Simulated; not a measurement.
# Au14Si14Ce7, a composed functional: a self-consistent calculation at fixed positions

Program: an electronic-structure code (development build), plane waves with its own PAW datasets. The cell is a slab in vacuum. It was generated, and needn't be a real material.

## Input

Lengths are in Å, energies in eV and positions fractional. Keys for the starting density, mixing and convergence are left out.

```yaml
crystal:
  lattice:
    - [5.800207, 0.0, 0.0]
    - [1.491188, -3.924637, 0.0]
    - [0.0, 0.0, 36.077518]
  atoms:
    - { symbol: Au, position: [0.732358, 0.12031, 0.092436] }
    - { symbol: Au, position: [0.036523, 0.994019, 0.199359] }
    - { symbol: Au, position: [0.385838, 0.803757, 0.303076] }
    - { symbol: Au, position: [0.64712, 0.671086, 0.417011] }
    - { symbol: Au, position: [0.943396, 0.544496, 0.523504] }
    - { symbol: Au, position: [0.287333, 0.389028, 0.62979] }
    - { symbol: Au, position: [0.568527, 0.252951, 0.74139] }
    - { symbol: Au, position: [0.626166, 0.668814, 0.038591] }
    - { symbol: Au, position: [0.917742, 0.525448, 0.150134] }
    - { symbol: Au, position: [0.201128, 0.414912, 0.253984] }
    - { symbol: Au, position: [0.511564, 0.236811, 0.365277] }
    - { symbol: Au, position: [0.818949, 0.059803, 0.469] }
    - { symbol: Au, position: [0.105415, 0.978287, 0.575173] }
    - { symbol: Au, position: [0.404212, 0.867469, 0.686195] }
    - { symbol: Si, position: [0.363519, 0.319477, 0.058495] }
    - { symbol: Si, position: [0.654274, 0.197569, 0.160269] }
    - { symbol: Si, position: [0.986265, 0.013336, 0.270124] }
    - { symbol: Si, position: [0.288262, 0.852811, 0.381911] }
    - { symbol: Si, position: [0.597096, 0.731697, 0.487897] }
    - { symbol: Si, position: [0.882697, 0.587946, 0.594638] }
    - { symbol: Si, position: [0.184301, 0.470814, 0.706943] }
    - { symbol: Si, position: [0.019355, 0.494733, 0.083511] }
    - { symbol: Si, position: [0.295719, 0.380496, 0.187625] }
    - { symbol: Si, position: [0.612281, 0.21531, 0.295074] }
    - { symbol: Si, position: [0.89833, 0.044579, 0.401709] }
    - { symbol: Si, position: [0.226466, 0.890504, 0.515434] }
    - { symbol: Si, position: [0.492543, 0.833832, 0.618632] }
    - { symbol: Si, position: [0.79591, 0.612648, 0.724758] }
    - { symbol: Ce, position: [0.049586, 0.979288, 0.016771] }
    - { symbol: Ce, position: [0.351728, 0.843333, 0.121968] }
    - { symbol: Ce, position: [0.598309, 0.703248, 0.222623] }
    - { symbol: Ce, position: [0.921223, 0.55099, 0.33746] }
    - { symbol: Ce, position: [0.215035, 0.421168, 0.449398] }
    - { symbol: Ce, position: [0.51847, 0.260555, 0.553377] }
    - { symbol: Ce, position: [0.834839, 0.095146, 0.657303] }
kpoints:
  mp_grid: { grid: [4, 5, 1], shift: [0.0, 0.0, 0.0] }
magnetization:
  spin_polarized: false
scf:
  occupations: { method: fermi_dirac }
  lower_state_search: "off"
hamiltonian:
  pseudopotentials: { kind: paw }
  xc:
    exchange: { pbe: { weight: 1.0, kappa: 0.701, mu: 0.1257 } }
    correlation: pbesol
basis:
  ecutwfc: 420
```

## Result

- Free energy: -236253.5861 eV per cell, -6750.1025 eV per atom (its zero depends on the PAW datasets)
- Energy extrapolated to zero smearing: -236252.8501 eV per cell
- Valence electrons: 406
- k-points at the start of the run: 11
- Spin: not polarised

Electrons near each atom are the smooth valence density's integral over a sphere (radii in Å: Au 1.40, Si 1.40, Ce 1.40). The spheres may overlap, only waves up to 11 Å⁻¹ are summed, and the values aren't ionic charges.

| Atom | Electrons |
|---|---|
| Au 1 | 18.16 |
| Au 2 | 18.14 |
| Au 3 | 18.13 |
| Au 4 | 18.18 |
| Au 5 | 18.21 |
| Au 6 | 18.20 |
| Au 7 | 17.92 |
| Au 8 | 17.93 |
| Au 9 | 18.20 |
| Au 10 | 18.15 |
| Au 11 | 18.13 |
| Au 12 | 18.19 |
| Au 13 | 18.24 |
| Au 14 | 18.09 |
| Si 15 | 3.85 |
| Si 16 | 3.91 |
| Si 17 | 3.80 |
| Si 18 | 3.81 |
| Si 19 | 4.03 |
| Si 20 | 3.71 |
| Si 21 | 3.59 |
| Si 22 | 3.80 |
| Si 23 | 3.94 |
| Si 24 | 3.77 |
| Si 25 | 3.80 |
| Si 26 | 3.91 |
| Si 27 | 3.96 |
| Si 28 | 3.53 |
| Ce 29 | 9.30 |
| Ce 30 | 9.41 |
| Ce 31 | 9.40 |
| Ce 32 | 9.35 |
| Ce 33 | 9.37 |
| Ce 34 | 9.42 |
| Ce 35 | 9.36 |

Long-wave Fourier components of the smooth valence density, as the integral over the cell of the density times exp(-iG·r), in electrons:

| h k l | d, Å | Re | Im |
|---|---|---|---|
| 0 0 1 | 36.078 | -85.6 | -82.4 |
| 0 0 2 | 18.039 | -2.91 | -86.3 |
| 0 0 3 | 12.026 | 19.1 | -29.5 |
| 0 0 4 | 9.019 | 4.81 | 1.18 |
| 0 0 5 | 7.215 | -10.7 | -12.5 |
| 0 0 6 | 6.013 | -6.34 | -24.5 |
| 1 0 0 | 5.422 | -12.5 | 10.7 |
| 1 0 1 | 5.362 | 11.5 | -2.33 |
| 1 0 -1 | 5.362 | -6.73 | 32.5 |
| 1 0 2 | 5.192 | 16.8 | 11.2 |
| 1 0 -2 | 5.192 | 38.7 | 67.4 |
| 0 0 7 | 5.154 | 9.66 | -14.7 |
| 1 0 3 | 4.943 | 5.38 | 19.2 |
| 1 0 -3 | 4.943 | -131 | -73.2 |

This state isn't known to be the ground state. Spin polarisation was switched off, and a magnetic state may lie much lower.
